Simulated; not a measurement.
# F8Na2Au2, r2SCAN +U: a self-consistent calculation at fixed positions

Program: an electronic-structure code (development build), plane waves with its own PAW datasets. The cell is strained, with displaced atoms. It was generated, and needn't be a real material.

## Input

Lengths are in Å, energies in eV and positions fractional. Keys for the starting density, mixing and convergence are left out.

```yaml
crystal:
  lattice:
    - [-0.005535, 5.75387, 0.012221]
    - [5.742198, -0.005535, 0.0082]
    - [2.860706, 2.862802, -5.370803]
  atoms:
    - { symbol: F, position: [0.80003, 0.299567, 0.725466] }
    - { symbol: F, position: [0.310313, 0.457799, 0.766365] }
    - { symbol: F, position: [0.454381, 0.950947, 0.744064] }
    - { symbol: F, position: [0.96379, 0.8267, 0.69127] }
    - { symbol: F, position: [0.690824, 0.50408, 0.285349] }
    - { symbol: F, position: [0.17502, 0.667179, 0.275892] }
    - { symbol: F, position: [0.031858, 0.186186, 0.271344] }
    - { symbol: F, position: [0.525744, 0.03941, 0.264608] }
    - { symbol: Na, position: [0.234153, 0.221967, 0.51631] }
    - { symbol: Na, position: [0.758097, 0.726342, 0.496669] }
    - { symbol: Au, position: [0.498122, 0.974649, 0.021355] }
    - { symbol: Au, position: [0.983358, 0.475032, 0.020291] }
kpoints:
  mp_grid: { grid: [4, 4, 4], shift: [0.5, 0.5, 0.0] }
magnetization:
  spin_polarized: false
scf:
  occupations: { method: fermi_dirac, width: 0.1059 }
  lower_state_search: "off"
hamiltonian:
  pseudopotentials: { kind: paw }
  xc: r2scan
  hubbard:
    projectors: all-electron-ortho-atomic
    sites: [{ species: Au, l: d, u_eff: 2.87 }]
basis:
  ecutwfc: 500
```

## Result

- Free energy: -35778.7539 eV per cell, -2981.5628 eV per atom (its zero depends on the PAW datasets)
- Energy extrapolated to zero smearing: -35778.7539 eV per cell
- Valence electrons: 112
- k-points at the start of the run: 32
- Spin: not polarised

Electrons near each atom are the smooth valence density's integral over a sphere (radii in Å: F 0.96, Na 1.40, Au 1.40). The spheres may overlap, only waves up to 11 Å⁻¹ are summed, and the values aren't ionic charges.

| Atom | Electrons |
|---|---|
| F 1 | 6.65 |
| F 2 | 6.69 |
| F 3 | 6.66 |
| F 4 | 6.63 |
| F 5 | 6.71 |
| F 6 | 6.66 |
| F 7 | 6.69 |
| F 8 | 6.73 |
| Na 9 | 8.26 |
| Na 10 | 8.27 |
| Au 11 | 17.86 |
| Au 12 | 17.90 |

Eigenvalues of the Hubbard occupation matrices (for one spin):

- Au 11 5d: 0.51 0.96 0.99 1.00 1.00
- Au 12 5d: 0.51 0.96 0.99 1.00 1.00

Long-wave Fourier components of the smooth valence density, as the integral over the cell of the density times exp(-iG·r), in electrons:

| h k l | d, Å | Re | Im |
|---|---|---|---|
| 0 0 1 | 5.381 | 8.67 | -3.56 |
| 1 0 0 | 5.083 | 1.35 | 1.26 |
| 0 1 0 | 5.072 | 0.26 | -1.79 |
| 1 0 1 | 5.065 | -2.67 | -2.05 |
| 0 1 1 | 5.060 | -1.23 | 0.21 |
| 1 -1 0 | 4.068 | -24.5 | 0.31 |
| 1 1 1 | 4.061 | -23.9 | 0.93 |
| 1 1 0 | 3.249 | -34.4 | -7.02 |
| 1 -1 -1 | 3.247 | -36.1 | 1.64 |
| 1 -1 1 | 3.244 | -38.0 | 12.1 |
| 1 1 2 | 3.233 | -36.9 | -0.83 |
| 1 0 -1 | 3.050 | -4.71 | -0.10 |
| 0 1 -1 | 3.046 | -0.44 | -2.64 |
| 0 1 2 | 3.038 | 0.59 | -2.01 |

This state isn't known to be the ground state.
